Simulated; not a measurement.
# Ca4C6Li2H2, r2SCAN: a self-consistent calculation at fixed positions

Program: an electronic-structure code (development build), plane waves with its own PAW datasets. The cell is a slab in vacuum. It was generated, and needn't be a real material.

## Input

Lengths are in Å, energies in eV and positions fractional. Keys for the starting density, mixing and convergence are left out.

```yaml
crystal:
  lattice:
    - [9.511966, 0.0, 0.0]
    - [0.000556, -3.690376, 0.0]
    - [0.0, 0.0, 16.936928]
  atoms:
    - { symbol: Ca, position: [0.628152, 0.481214, 0.248453] }
    - { symbol: Ca, position: [0.443233, 0.508799, 0.064172] }
    - { symbol: Ca, position: [0.25039, 0.489345, 0.24625] }
    - { symbol: Ca, position: [0.942741, 0.522989, 0.137873] }
    - { symbol: C, position: [0.065052, 0.983972, 0.241955] }
    - { symbol: C, position: [0.921943, 0.986996, 0.034095] }
    - { symbol: C, position: [0.80327, 0.002789, 0.245506] }
    - { symbol: C, position: [0.443698, 0.02914, 0.167394] }
    - { symbol: C, position: [0.438394, 0.98865, 0.242239] }
    - { symbol: C, position: [0.932644, 0.981232, 0.243967] }
    - { symbol: Li, position: [0.183981, 0.957033, 0.102198] }
    - { symbol: Li, position: [0.684151, 0.990181, 0.100018] }
    - { symbol: H, position: [0.186831, 0.509466, 0.105746] }
    - { symbol: H, position: [0.677418, 0.520727, 0.116069] }
kpoints:
  mp_grid: { grid: [2, 5, 1], shift: [0.0, 0.5, 0.0] }
magnetization:
  spin_polarized: false
scf:
  occupations: { method: fermi_dirac }
  lower_state_search: "off"
hamiltonian:
  pseudopotentials: { kind: paw }
  xc: r2scan
basis:
  ecutwfc: 500
```

## Result

- Free energy: -9232.5238 eV per cell, -659.4660 eV per atom (its zero depends on the PAW datasets)
- Energy extrapolated to zero smearing: -9232.3607 eV per cell
- Valence electrons: 72
- k-points at the start of the run: 6
- Spin: not polarised

Electrons near each atom are the smooth valence density's integral over a sphere (radii in Å: Ca 1.40, C 1.06, Li 1.40, H 0.66). The spheres may overlap, only waves up to 11 Å⁻¹ are summed, and the values aren't ionic charges.

| Atom | Electrons |
|---|---|
| Ca 1 | 8.53 |
| Ca 2 | 8.44 |
| Ca 3 | 8.49 |
| Ca 4 | 8.56 |
| C 5 | 4.26 |
| C 6 | 3.14 |
| C 7 | 4.34 |
| C 8 | 4.23 |
| C 9 | 4.22 |
| C 10 | 5.00 |
| Li 11 | 2.80 |
| Li 12 | 2.79 |
| H 13 | 0.67 |
| H 14 | 0.67 |

Long-wave Fourier components of the smooth valence density, as its integral over the cell times exp(-iG·r), in electrons:

| h k l | d, Å | Re | Im |
|---|---|---|---|
| 0 0 1 | 16.937 | 28.4 | -55.5 |
| 1 0 0 | 9.512 | -1.50 | 0.36 |
| 0 0 2 | 8.469 | -25.0 | -29.3 |
| 1 0 1 | 8.293 | -0.36 | 0.98 |
| 1 0 -1 | 8.293 | -0.69 | -0.59 |
| 1 0 2 | 6.325 | -0.39 | -0.57 |
| 1 0 -2 | 6.325 | -0.60 | 0.46 |
| 0 0 3 | 5.646 | -10.1 | 10.2 |
| 1 0 3 | 4.855 | -3.22 | -0.43 |
| 1 0 -3 | 4.855 | -3.09 | -0.42 |
| 2 0 0 | 4.756 | 7.58 | 6.68 |
| 2 0 1 | 4.579 | 10.2 | 4.76 |
| 2 0 -1 | 4.579 | 6.32 | 10.1 |
| 0 0 4 | 4.234 | 14.7 | -4.47 |

This state isn't known to be the ground state.
